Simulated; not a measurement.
# Co4Sb4S4, r2SCAN +U: a self-consistent calculation at fixed positions

Program: an electronic-structure code (development build), plane waves with its own PAW datasets. The cell matches entry 9004093 of the Crystallography Open Database, at 1.013 times its volume per atom.

## Input

Lengths are in Å, energies in eV and positions fractional. Keys for the starting density, mixing and convergence are left out.

```yaml
crystal:
  lattice:
    - [4.89390843, 0.0, 0.0]
    - [0.0, 11.75421799, 0.0]
    - [0.0, 0.0, 3.62348073]
  atoms:
    - { symbol: Co, position: [0.2806, 0.0, 0.0], spin: 3.0 }
    - { symbol: Co, position: [0.2806, 0.5, 0.0], spin: -3.0 }
    - { symbol: Co, position: [0.7194, 0.25, 0.5], spin: 3.0 }
    - { symbol: Co, position: [0.7194, 0.75, 0.5], spin: -3.0 }
    - { symbol: Sb, position: [0.0412, 0.187, 0.0] }
    - { symbol: Sb, position: [0.0412, 0.687, 0.0] }
    - { symbol: Sb, position: [0.9588, 0.437, 0.5] }
    - { symbol: Sb, position: [0.9588, 0.937, 0.5] }
    - { symbol: S, position: [0.454, 0.31685, 0.0] }
    - { symbol: S, position: [0.454, 0.81685, 0.0] }
    - { symbol: S, position: [0.546, 0.06685, 0.5] }
    - { symbol: S, position: [0.546, 0.56685, 0.5] }
kpoints:
  mp_grid: { grid: [4, 2, 5], shift: [0.5, 0.0, 0.5] }
magnetization:
  spin_polarized: true
scf:
  occupations: { method: gaussian, width: 0.0862 }
hamiltonian:
  pseudopotentials: { kind: paw }
  xc: r2scan
  hubbard:
    projectors: all-electron-ortho-atomic
    sites: [{ species: Co, l: d, u: 3.88, j: 0.9 }]
basis:
  ecutwfc: 500
```

## Result

- Free energy: -50143.3240 eV per cell, -4178.6103 eV per atom (its zero depends on the PAW datasets)
- Energy extrapolated to zero smearing: -50143.3159 eV per cell
- Valence electrons: 152
- k-points at the start of the run: 12
- Spin: collinear
- Total spin moment of the cell: about 0.0 μB

Electrons near each atom are the smooth valence density's integral over a sphere (radii in Å: Co 1.39, Sb 1.40, S 1.32). The spheres may overlap, only waves up to 11 Å⁻¹ are summed, and the values aren't ionic charges. The spin moments are the program's own, from other spheres that don't overlap.

| Atom | Electrons | Spin moment, μB |
|---|---|---|
| Co 1 | 17.05 | 1.23 |
| Co 2 | 17.05 | -1.23 |
| Co 3 | 17.04 | 1.28 |
| Co 4 | 17.04 | -1.28 |
| Sb 5 | 13.23 | -0.15 |
| Sb 6 | 13.23 | 0.15 |
| Sb 7 | 13.20 | 0.05 |
| Sb 8 | 13.20 | -0.05 |
| S 9 | 5.47 | -0.03 |
| S 10 | 5.47 | 0.03 |
| S 11 | 5.48 | -0.07 |
| S 12 | 5.48 | 0.07 |

Long-wave Fourier components of the smooth valence density, as its integral over the cell times exp(-iG·r), in electrons:

| h k l | d, Å | Re | Im |
|---|---|---|---|
| 0 2 0 | 5.877 | -0.01 | -0.04 |
| 1 0 0 | 4.894 | 17.7 | -0.02 |
| 1 2 0 | 3.761 | -4.63 | -44.7 |
| 1 -2 0 | 3.761 | 4.56 | -44.7 |
| 0 0 1 | 3.623 | 0.04 | 0.00 |
| 0 2 1 | 3.084 | 18.6 | -17.7 |
| 0 2 -1 | 3.084 | 18.6 | -17.7 |
| 0 4 0 | 2.939 | 48.6 | 24.6 |
| 1 0 1 | 2.912 | 0.02 | -60.6 |
| 1 0 -1 | 2.912 | 0.02 | -60.6 |
| 1 2 1 | 2.609 | -24.9 | -27.1 |
| 1 2 -1 | 2.609 | -24.9 | -27.1 |
| 1 -2 1 | 2.609 | -24.9 | 27.0 |
| 1 -2 -1 | 2.609 | -24.9 | 27.0 |

This state isn't known to be the ground state.
